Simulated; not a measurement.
# La2Si4Al2, PBE: a self-consistent calculation at fixed positions

Program: an electronic-structure code (development build), plane waves with its own PAW datasets. The cell is strained, with displaced atoms. It was generated, and needn't be a real material.

## Input

Lengths are in Å, energies in eV and positions fractional. Keys for the starting density, mixing and convergence are left out.

```yaml
crystal:
  lattice:
    - [2.040619, 3.561112, 0.058831]
    - [-2.153227, 3.626127, 0.093865]
    - [-0.095492, 0.240296, 11.681474]
  atoms:
    - { symbol: La, position: [0.998105, 0.034886, 0.197382] }
    - { symbol: La, position: [0.000489, 0.976792, 0.811698] }
    - { symbol: Si, position: [0.318803, 0.344272, 0.999452] }
    - { symbol: Si, position: [0.660062, 0.68377, 0.01168] }
    - { symbol: Si, position: [0.305399, 0.35551, 0.356978] }
    - { symbol: Si, position: [0.674443, 0.656093, 0.651423] }
    - { symbol: Al, position: [0.338206, 0.349405, 0.590188] }
    - { symbol: Al, position: [0.653082, 0.6785, 0.412997] }
kpoints:
  mp_grid: { grid: [5, 5, 2], shift: [0.5, 0.0, 0.0] }
magnetization:
  spin_polarized: false
scf:
  occupations: { method: fermi_dirac }
  lower_state_search: "off"
hamiltonian:
  pseudopotentials: { kind: paw }
  xc: pbe
basis:
  ecutwfc: 420
```

## Result

- Free energy: -16122.1774 eV per cell, -2015.2722 eV per atom (its zero depends on the PAW datasets)
- Energy extrapolated to zero smearing: -16122.1276 eV per cell
- Valence electrons: 44
- k-points at the start of the run: 26
- Spin: not polarised

Electrons near each atom are the smooth valence density's integral over a sphere (radii in Å: La 1.40, Si 1.40, Al 1.40). The spheres may overlap, only waves up to 11 Å⁻¹ are summed, and the values aren't ionic charges.

| Atom | Electrons |
|---|---|
| La 1 | 8.26 |
| La 2 | 8.25 |
| Si 3 | 3.45 |
| Si 4 | 3.45 |
| Si 5 | 3.50 |
| Si 6 | 3.47 |
| Al 7 | 2.10 |
| Al 8 | 2.12 |

Long-wave Fourier components of the smooth valence density, as the integral over the cell of the density times exp(-iG·r), in electrons:

| h k l | d, Å | Re | Im |
|---|---|---|---|
| 0 0 1 | 11.673 | 5.50 | -0.30 |
| 0 0 2 | 5.836 | -6.36 | 0.34 |
| 0 0 3 | 3.891 | -2.61 | 0.20 |
| 0 1 0 | 3.669 | 5.82 | -0.08 |
| 1 1 0 | 3.590 | 5.96 | -0.30 |
| 1 0 0 | 3.573 | 6.48 | -0.18 |
| 0 1 1 | 3.536 | 0.90 | -0.02 |
| 1 1 1 | 3.472 | 2.98 | 0.01 |
| 0 1 -1 | 3.466 | 6.72 | 0.03 |
| 1 0 1 | 3.423 | 2.05 | -0.16 |
| 1 0 -1 | 3.409 | 4.84 | 0.23 |
| 1 1 -1 | 3.392 | 3.55 | -0.17 |
| 0 1 2 | 3.156 | -7.20 | 0.77 |
| 1 1 2 | 3.116 | -9.72 | 0.77 |

This state isn't known to be the ground state.
